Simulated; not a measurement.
# Yb2Ir4, a composed functional: a self-consistent calculation at fixed positions

Program: an electronic-structure code (development build), plane waves with its own PAW datasets. The cell is disordered. It was generated, and needn't be a real material.

## Input

Lengths are in Å, energies in eV and positions fractional. Keys for the starting density, mixing and convergence are left out.

```yaml
crystal:
  lattice:
    - [5.640394, -0.362039, -0.577683]
    - [0.37671, 4.270574, -0.359688]
    - [0.160836, 0.129251, 4.490036]
  atoms:
    - { symbol: Yb, position: [0.505499, 0.081451, 0.814715] }
    - { symbol: Yb, position: [0.218859, 0.566362, 0.517053] }
    - { symbol: Ir, position: [0.804701, 0.58431, 0.818732] }
    - { symbol: Ir, position: [0.675578, 0.785038, 0.308787] }
    - { symbol: Ir, position: [0.956847, 0.077148, 0.648845] }
    - { symbol: Ir, position: [0.134127, 0.04936, 0.160643] }
kpoints:
  mp_grid: { grid: [3, 4, 4], shift: [0.0, 0.0, 0.0] }
magnetization:
  spin_polarized: false
scf:
  occupations: { method: fermi_dirac, width: 0.1169 }
  lower_state_search: "off"
hamiltonian:
  pseudopotentials: { kind: paw }
  xc: { exchange: { rpw86: 0.59, b88: 0.41 }, correlation: lyp }
basis:
  ecutwfc: 420
```

## Result

- Free energy: -75607.4567 eV per cell, -12601.2428 eV per atom (its zero depends on the PAW datasets)
- Energy extrapolated to zero smearing: -75607.2515 eV per cell
- Valence electrons: 116
- k-points at the start of the run: 26
- Spin: not polarised

Electrons near each atom are the smooth valence density's integral over a sphere (radii in Å: Yb 1.40, Ir 1.40). The spheres may overlap, only waves up to 11 Å⁻¹ are summed, and the values aren't ionic charges.

| Atom | Electrons |
|---|---|
| Yb 1 | 22.52 |
| Yb 2 | 22.48 |
| Ir 3 | 16.42 |
| Ir 4 | 16.22 |
| Ir 5 | 16.65 |
| Ir 6 | 16.22 |

Long-wave Fourier components of the smooth valence density, as its integral over the cell times exp(-iG·r), in electrons:

| h k l | d, Å | Re | Im |
|---|---|---|---|
| 1 0 0 | 5.666 | 4.89 | -0.40 |
| 0 0 1 | 4.479 | -11.9 | 19.3 |
| 0 1 0 | 4.295 | 14.6 | 7.52 |
| 1 0 -1 | 3.633 | -0.77 | 17.6 |
| 1 1 0 | 3.471 | -15.4 | 3.75 |
| 1 0 1 | 3.405 | -17.9 | 6.65 |
| 1 -1 0 | 3.376 | 2.43 | 4.37 |
| 0 1 -1 | 3.180 | 3.71 | -11.0 |
| 0 1 1 | 3.026 | 28.5 | -9.42 |
| 1 1 -1 | 2.858 | -0.45 | -11.3 |
| 2 0 0 | 2.833 | -4.80 | -13.5 |
| 1 -1 -1 | 2.696 | -7.78 | -7.39 |
| 1 -1 1 | 2.696 | 11.5 | -46.6 |
| 1 1 1 | 2.642 | -22.3 | -22.1 |

This state isn't known to be the ground state.
